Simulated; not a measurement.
# K4OBr2, PBE: a self-consistent calculation at fixed positions

Program: an electronic-structure code (development build), plane waves with its own PAW datasets. The cell matches entry 9007797 of the Crystallography Open Database, at 1.044 times its volume per atom.

## Input

Lengths are in Å, energies in eV and positions fractional. Keys for the starting density, mixing and convergence are left out.

```yaml
crystal:
  lattice:
    - [0.0, 5.219693, 0.0]
    - [5.219693, 0.0, 0.0]
    - [2.609846, 2.609846, -8.383466]
  atoms:
    - { symbol: K, position: [0.5, 0.0, 0.0] }
    - { symbol: K, position: [0.0, 0.5, 0.0] }
    - { symbol: K, position: [0.1553, 0.1553, 0.6894] }
    - { symbol: K, position: [0.8447, 0.8447, 0.3106] }
    - { symbol: O, position: [0.0, 0.0, 0.0] }
    - { symbol: Br, position: [0.3539, 0.3539, 0.2922] }
    - { symbol: Br, position: [0.6461, 0.6461, 0.7078] }
kpoints:
  mp_grid: { grid: [4, 4, 2], shift: [0.0, 0.0, 0.0] }
magnetization:
  spin_polarized: false
scf:
  occupations: { method: fermi_dirac, width: 0.0117 }
  lower_state_search: "off"
hamiltonian:
  pseudopotentials: { kind: paw }
  xc: pbe
basis:
  ecutwfc: 420
```

## Result

- Free energy: -12292.7022 eV per cell, -1756.1003 eV per atom (its zero depends on the PAW datasets)
- Energy extrapolated to zero smearing: -12292.7022 eV per cell
- Valence electrons: 56
- k-points at the start of the run: 14
- Spin: not polarised

Electrons near each atom are the smooth valence density's integral over a sphere (radii in Å: K 1.40, O 0.95, Br 1.40). The spheres may overlap, only waves up to 11 Å⁻¹ are summed, and the values aren't ionic charges.

| Atom | Electrons |
|---|---|
| K 1 | 7.88 |
| K 2 | 7.88 |
| K 3 | 7.84 |
| K 4 | 7.84 |
| O 5 | 5.55 |
| Br 6 | 6.08 |
| Br 7 | 6.08 |

Long-wave Fourier components of the smooth valence density, as its integral over the cell times exp(-iG·r), in electrons:

| h k l | d, Å | Re | Im |
|---|---|---|---|
| 0 0 1 | 8.383 | 13.0 | 0.00 |
| 0 1 0 | 4.984 | 7.31 | 0.00 |
| 0 1 1 | 4.984 | 7.31 | 0.00 |
| 1 0 0 | 4.984 | 7.31 | 0.00 |
| 1 0 1 | 4.984 | 7.31 | 0.00 |
| 0 0 2 | 4.192 | 1.36 | 0.00 |
| 0 1 2 | 3.815 | 1.30 | 0.00 |
| 0 1 -1 | 3.815 | 1.30 | 0.00 |
| 1 0 2 | 3.815 | 1.30 | 0.00 |
| 1 0 -1 | 3.815 | 1.30 | 0.00 |
| 1 -1 0 | 3.691 | 13.3 | 0.00 |
| 1 1 1 | 3.691 | 13.3 | 0.00 |
| 1 -1 1 | 3.378 | -12.2 | 0.00 |
| 1 -1 -1 | 3.378 | -12.2 | 0.00 |

This state isn't known to be the ground state.
